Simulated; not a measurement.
# NbAlF6, a composed functional: a self-consistent calculation at fixed positions

Program: an electronic-structure code (development build), plane waves with its own PAW datasets. The cell is a known structure type with other elements put in, at an estimated volume. It was generated, and needn't be a real material.

## Input

Lengths are in Å, energies in eV and positions fractional. Keys for the starting density, mixing and convergence are left out.

```yaml
crystal:
  lattice:
    - [0.0, 5.603133, 0.0]
    - [5.603133, 0.0, 0.0]
    - [2.801566, 2.801566, -4.27451]
  atoms:
    - { symbol: Nb, position: [0.0, 0.0, 0.0] }
    - { symbol: Al, position: [0.5, 0.5, 0.0] }
    - { symbol: F, position: [0.244, 0.244, 0.0] }
    - { symbol: F, position: [0.244, 0.756, 0.0] }
    - { symbol: F, position: [0.756, 0.756, 0.0] }
    - { symbol: F, position: [0.756, 0.244, 0.0] }
    - { symbol: F, position: [0.216, 0.216, 0.568] }
    - { symbol: F, position: [0.784, 0.784, 0.432] }
kpoints:
  mp_grid: { grid: [2, 2, 3], shift: [0, 0, 0] }
magnetization:
  spin_polarized: false
scf:
  occupations: { method: methfessel_paxton, width: 0.0619 }
hamiltonian:
  pseudopotentials: { kind: paw }
  xc:
    exchange: pbe
    correlation: pbe
    exx: { coeff: 0.247, omega: 0.202 }
basis:
  ecutwfc: 420
```

## Result

The hybrid ran on the mesh above. Its free energy and density were then corrected to a 4×4×4 mesh, by adding the change that a PBE run showed between the two meshes.

- Free energy: -9944.5801 eV per cell, -1243.0725 eV per atom (its zero depends on the PAW datasets)
- Valence electrons: 58
- k-points at the start of the run: 6
- Spin: not polarised

Electrons near each atom are the smooth valence density's integral over a sphere (radii in Å: Nb 1.40, Al 1.40, F 0.96). The spheres may overlap, only waves up to 11 Å⁻¹ are summed, and the values aren't ionic charges.

| Atom | Electrons |
|---|---|
| Nb 1 | 12.49 |
| Al 2 | 2.06 |
| F 3 | 6.81 |
| F 4 | 6.81 |
| F 5 | 6.81 |
| F 6 | 6.81 |
| F 7 | 6.81 |
| F 8 | 6.81 |

Long-wave Fourier components of the smooth valence density, as its integral over the cell times exp(-iG·r), in electrons:

| h k l | d, Å | Re | Im |
|---|---|---|---|
| 0 1 1 | 4.686 | 11.7 | 0.00 |
| 1 0 1 | 4.686 | 11.7 | 0.00 |
| 0 1 0 | 4.686 | 11.7 | 0.00 |
| 1 0 0 | 4.686 | 11.7 | 0.00 |
| 0 0 1 | 4.274 | 23.6 | 0.00 |
| 1 1 1 | 3.962 | 21.5 | 0.00 |
| 1 -1 0 | 3.962 | 21.5 | 0.00 |
| 1 1 0 | 2.906 | -3.05 | 0.00 |
| 1 1 2 | 2.906 | -3.04 | 0.00 |
| 1 -1 1 | 2.906 | -3.05 | 0.00 |
| 1 -1 -1 | 2.906 | -3.05 | 0.00 |
| 0 2 1 | 2.802 | -4.15 | 0.00 |
| 2 0 1 | 2.802 | -4.15 | 0.00 |
| 0 1 2 | 2.540 | 0.20 | 0.00 |

This state isn't known to be the ground state.
